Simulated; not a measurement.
# FeSc3C4, r2SCAN: a self-consistent calculation at fixed positions

Program: an electronic-structure code (development build), plane waves with its own PAW datasets. The cell is strained, with displaced atoms. It was generated, and needn't be a real material.

## Input

Lengths are in Å, energies in eV and positions fractional. Keys for the starting density, mixing and convergence are left out.

```yaml
crystal:
  lattice:
    - [0.054379, 4.394305, -0.006078]
    - [3.364715, 0.041809, -0.03173]
    - [1.766509, 2.226446, -6.045909]
  atoms:
    - { symbol: Fe, position: [0.990139, 0.508963, 0.002471] }
    - { symbol: Sc, position: [0.50453, 0.004913, 0.996964] }
    - { symbol: Sc, position: [0.808217, 0.8066, 0.374136] }
    - { symbol: Sc, position: [0.197301, 0.168024, 0.614737] }
    - { symbol: C, position: [0.45449, 0.602817, 0.761568] }
    - { symbol: C, position: [0.775159, 0.643748, 0.744097] }
    - { symbol: C, position: [0.527265, 0.404113, 0.248427] }
    - { symbol: C, position: [0.239577, 0.411422, 0.235703] }
kpoints:
  mp_grid: { grid: [5, 6, 3], shift: [0.5, 0.0, 0.5] }
magnetization:
  spin_polarized: false
scf:
  occupations: { method: fermi_dirac }
  lower_state_search: "off"
hamiltonian:
  pseudopotentials: { kind: paw }
  xc: r2scan
basis:
  ecutwfc: 500
```

## Result

- Free energy: -11917.4787 eV per cell, -1489.6848 eV per atom (its zero depends on the PAW datasets)
- Energy extrapolated to zero smearing: -11917.4207 eV per cell
- Valence electrons: 65
- k-points at the start of the run: 46
- Spin: not polarised

Electrons near each atom are the smooth valence density's integral over a sphere (radii in Å: Fe 1.40, Sc 1.40, C 1.06). The spheres may overlap, only waves up to 11 Å⁻¹ are summed, and the values aren't ionic charges.

| Atom | Electrons |
|---|---|
| Fe 1 | 16.18 |
| Sc 2 | 10.09 |
| Sc 3 | 9.80 |
| Sc 4 | 9.82 |
| C 5 | 4.27 |
| C 6 | 4.24 |
| C 7 | 4.46 |
| C 8 | 4.43 |

Long-wave Fourier components of the smooth valence density, as its integral over the cell times exp(-iG·r), in electrons:

| h k l | d, Å | Re | Im |
|---|---|---|---|
| 0 0 1 | 6.026 | 10.9 | -0.50 |
| 1 0 1 | 4.131 | 6.83 | 0.73 |
| 1 0 0 | 4.124 | 5.61 | 0.59 |
| 0 1 1 | 3.256 | -7.60 | 1.88 |
| 0 1 0 | 3.224 | -7.43 | 1.68 |
| 0 0 2 | 3.013 | 9.20 | -0.39 |
| 1 0 2 | 2.968 | -2.57 | -0.41 |
| 1 0 -1 | 2.961 | -2.76 | 1.14 |
| 1 1 1 | 2.703 | -0.47 | 1.05 |
| 1 -1 0 | 2.639 | 0.22 | -1.82 |
| 0 1 2 | 2.603 | -8.37 | -0.91 |
| 0 1 -1 | 2.555 | -10.1 | -0.96 |
| 1 1 2 | 2.482 | -23.7 | -0.92 |
| 1 1 0 | 2.451 | -21.9 | 0.59 |

This state isn't known to be the ground state.
